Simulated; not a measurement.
# Si2Ca4Ir4, a composed functional +U: a self-consistent calculation at fixed positions

Program: an electronic-structure code (development build), plane waves with its own PAW datasets. The cell is disordered. It was generated, and needn't be a real material.

## Input

Lengths are in Å, energies in eV and positions fractional. Keys for the starting density, mixing and convergence are left out.

```yaml
crystal:
  lattice:
    - [6.3476, -0.877023, -0.492361]
    - [-0.410415, 5.550278, 0.541582]
    - [-1.240994, -0.364754, 6.026838]
  atoms:
    - { symbol: Si, position: [0.062065, 0.454514, 0.074913] }
    - { symbol: Si, position: [0.808629, 0.849564, 0.496142] }
    - { symbol: Ca, position: [0.186595, 0.136295, 0.814497] }
    - { symbol: Ca, position: [0.896187, 0.406774, 0.450685] }
    - { symbol: Ca, position: [0.332045, 0.786381, 0.541715] }
    - { symbol: Ca, position: [0.393555, 0.309297, 0.375537] }
    - { symbol: Ir, position: [0.690711, 0.418324, 0.812997] }
    - { symbol: Ir, position: [0.879375, 0.795764, 0.09784] }
    - { symbol: Ir, position: [0.426258, 0.611117, 0.992924] }
    - { symbol: Ir, position: [0.598936, 0.076603, 0.110675] }
kpoints:
  mp_grid: { grid: [3, 4, 3], shift: [0.0, 0.0, 0.0] }
magnetization:
  spin_polarized: false
scf:
  occupations: { method: fermi_dirac }
  lower_state_search: "off"
hamiltonian:
  pseudopotentials: { kind: paw }
  xc: { exchange: { b88: 0.41, rpw86: 0.59 }, correlation: pbe }
  hubbard: { projectors: atomic, sites: [{ species: Ir, l: d, u_eff: 1.98 }] }
basis:
  ecutwfc: 420
```

## Result

- Free energy: -56589.5515 eV per cell, -5658.9552 eV per atom (its zero depends on the PAW datasets)
- Energy extrapolated to zero smearing: -56589.4302 eV per cell
- Valence electrons: 116
- k-points at the start of the run: 19
- Spin: not polarised

Electrons near each atom are the smooth valence density's integral over a sphere (radii in Å: Si 1.40, Ca 1.40, Ir 1.40). The spheres may overlap, only waves up to 11 Å⁻¹ are summed, and the values aren't ionic charges.

| Atom | Electrons |
|---|---|
| Si 1 | 3.55 |
| Si 2 | 3.13 |
| Ca 3 | 8.65 |
| Ca 4 | 8.75 |
| Ca 5 | 8.54 |
| Ca 6 | 8.76 |
| Ir 7 | 15.96 |
| Ir 8 | 15.94 |
| Ir 9 | 15.97 |
| Ir 10 | 15.94 |

Eigenvalues of the Hubbard occupation matrices (for one spin):

- Ir 7 5d: 0.81 0.84 0.90 0.91 0.92
- Ir 8 5d: 0.83 0.84 0.88 0.91 0.93
- Ir 9 5d: 0.81 0.87 0.89 0.89 0.93
- Ir 10 5d: 0.82 0.84 0.87 0.92 0.93

Long-wave Fourier components of the smooth valence density, as its integral over the cell times exp(-iG·r), in electrons:

| h k l | d, Å | Re | Im |
|---|---|---|---|
| 1 0 0 | 6.058 | -16.9 | 12.7 |
| 0 0 1 | 5.942 | 25.1 | -3.73 |
| 0 1 0 | 5.460 | -10.4 | 0.49 |
| 1 0 -1 | 4.935 | -15.2 | 12.7 |
| 1 -1 0 | 4.559 | 1.11 | -8.26 |
| 0 1 -1 | 4.035 | -3.28 | 19.3 |
| 0 1 1 | 4.007 | 8.02 | -2.10 |
| 1 -1 -1 | 4.005 | 3.85 | 0.51 |
| 1 0 1 | 3.777 | -4.86 | 10.2 |
| 1 1 0 | 3.689 | 5.30 | 2.50 |
| 1 1 -1 | 3.393 | -24.0 | -3.34 |
| 1 -1 1 | 3.324 | 17.4 | 5.88 |
| 2 0 -1 | 3.039 | -6.89 | 4.73 |
| 2 0 0 | 3.029 | -1.55 | 13.6 |

This state isn't known to be the ground state.
